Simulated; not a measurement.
# Co4P2, a composed functional: a self-consistent calculation at fixed positions

Program: an electronic-structure code (development build), plane waves with its own PAW datasets. The cell is a known structure type with other elements put in, then strained and with its atoms displaced. It was generated, and needn't be a real material.

## Input

Lengths are in Å, energies in eV and positions fractional. Keys for the starting density, mixing and convergence are left out.

```yaml
crystal:
  lattice:
    - [3.308476, 0.020373, 0.009028]
    - [0.031271, 5.052408, 0.029269]
    - [0.013621, 0.02877, 5.015616]
  atoms:
    - { symbol: Co, position: [0.000945, 0.338265, 0.249859] }
    - { symbol: Co, position: [0.503086, 0.149016, 0.753938] }
    - { symbol: Co, position: [0.952624, 0.649042, 0.779574] }
    - { symbol: Co, position: [0.51782, 0.851522, 0.277662] }
    - { symbol: P, position: [0.022349, 0.957197, 0.94895] }
    - { symbol: P, position: [0.562245, 0.501019, 0.514794] }
kpoints:
  mp_grid: { grid: [5, 4, 4], shift: [0.0, 0.5, 0.5] }
magnetization:
  spin_polarized: false
scf:
  occupations: { method: fermi_dirac }
  lower_state_search: "off"
hamiltonian:
  pseudopotentials: { kind: paw }
  xc: { exchange: r2scan, correlation: pbesol }
basis:
  ecutwfc: 500
```

## Result

- Free energy: -22063.0046 eV per cell, -3677.1674 eV per atom (its zero depends on the PAW datasets)
- Energy extrapolated to zero smearing: -22062.9141 eV per cell
- Valence electrons: 78
- k-points at the start of the run: 40
- Spin: not polarised

Electrons near each atom are the smooth valence density's integral over a sphere (radii in Å: Co 1.39, P 1.39). The spheres may overlap, only waves up to 11 Å⁻¹ are summed, and the values aren't ionic charges.

| Atom | Electrons |
|---|---|
| Co 1 | 16.61 |
| Co 2 | 17.06 |
| Co 3 | 17.45 |
| Co 4 | 16.67 |
| P 5 | 6.10 |
| P 6 | 5.64 |

Long-wave Fourier components of the smooth valence density, as its integral over the cell times exp(-iG·r), in electrons:

| h k l | d, Å | Re | Im |
|---|---|---|---|
| 0 1 0 | 5.052 | 0.92 | 0.28 |
| 0 0 1 | 5.015 | 0.40 | 1.41 |
| 0 1 1 | 3.580 | 1.09 | 0.37 |
| 0 1 -1 | 3.539 | 2.72 | 0.58 |
| 1 0 0 | 3.308 | -0.34 | 6.15 |
| 1 1 0 | 2.783 | -28.5 | -2.40 |
| 1 0 1 | 2.768 | 4.19 | -0.97 |
| 1 0 -1 | 2.755 | 9.04 | 0.26 |
| 1 -1 0 | 2.752 | -20.9 | -1.50 |
| 0 2 0 | 2.526 | -13.2 | -0.11 |
| 0 0 2 | 2.508 | -42.1 | 9.15 |
| 1 1 1 | 2.445 | -33.8 | 2.00 |
| 1 1 -1 | 2.423 | 32.6 | 4.89 |
| 1 -1 -1 | 2.415 | -38.2 | -5.19 |

This state isn't known to be the ground state.
